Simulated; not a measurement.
# CoSr2O2, a composed functional: a self-consistent calculation at fixed positions

Program: an electronic-structure code (development build), plane waves with its own PAW datasets. The cell is a known structure type with other elements put in, then strained and with its atoms displaced. It was generated, and needn't be a real material.

## Input

Lengths are in Å, energies in eV and positions fractional. Keys for the starting density, mixing and convergence are left out.

```yaml
crystal:
  lattice:
    - [-0.002326, 3.440193, 0.001182]
    - [4.621586, -0.003133, -0.012669]
    - [2.324904, 1.71661, -5.57835]
  atoms:
    - { symbol: Co, position: [0.999337, 0.468322, 0.022846], spin: 3.0 }
    - { symbol: Sr, position: [0.286515, 0.786497, 0.400885] }
    - { symbol: Sr, position: [0.683311, 0.201532, 0.616221] }
    - { symbol: O, position: [0.346057, 0.3925, 0.273509] }
    - { symbol: O, position: [0.643472, 0.650424, 0.682696] }
kpoints:
  mp_grid: { grid: [6, 4, 3], shift: [0, 0, 0] }
magnetization:
  spin_polarized: true
scf:
  occupations: { method: fermi_dirac, width: 0.0164 }
hamiltonian:
  pseudopotentials: { kind: paw }
  xc:
    exchange: hjs_pbesol
    correlation: pbesol
    exx: { coeff: 0.179, omega: 0.222 }
basis:
  ecutwfc: 420
```

## Result

- Free energy: -13232.3246 eV per cell, -2646.4649 eV per atom (its zero depends on the PAW datasets)
- Energy extrapolated to zero smearing: -13232.3245 eV per cell
- Valence electrons: 49
- k-points at the start of the run: 38
- Spin: collinear
- Total spin moment of the cell: about 1.1 μB

Electrons near each atom are the smooth valence density's integral over a sphere (radii in Å: Co 1.39, Sr 1.40, O 0.95). The spheres may overlap, only waves up to 11 Å⁻¹ are summed, and the values aren't ionic charges. The spin moments are the program's own, from other spheres that don't overlap.

| Atom | Electrons | Spin moment, μB |
|---|---|---|
| Co 1 | 16.00 | 1.82 |
| Sr 2 | 8.37 | -0.03 |
| Sr 3 | 8.28 | -0.03 |
| O 4 | 5.65 | -0.03 |
| O 5 | 5.70 | -0.02 |

Long-wave Fourier components of the smooth valence density, as its integral over the cell times exp(-iG·r), in electrons:

| h k l | d, Å | Re | Im |
|---|---|---|---|
| 0 0 1 | 5.572 | 0.28 | -2.02 |
| 0 1 1 | 4.277 | -14.6 | -1.00 |
| 0 1 0 | 4.261 | -18.0 | -1.72 |
| 1 0 0 | 3.288 | 4.19 | -0.43 |
| 1 0 1 | 3.287 | 3.77 | -2.98 |
| 0 1 2 | 2.903 | -11.5 | 2.86 |
| 0 1 -1 | 2.888 | -11.0 | -6.95 |
| 0 0 2 | 2.786 | 6.54 | -5.61 |
| 1 -1 0 | 2.761 | -11.8 | 3.33 |
| 1 1 1 | 2.758 | -11.8 | -1.11 |
| 1 0 -1 | 2.525 | 25.1 | 1.84 |
| 1 0 2 | 2.523 | 24.6 | -1.01 |
| 1 -1 -1 | 2.478 | -9.14 | 1.05 |
| 1 1 2 | 2.474 | -9.10 | 0.58 |

This state isn't known to be the ground state.
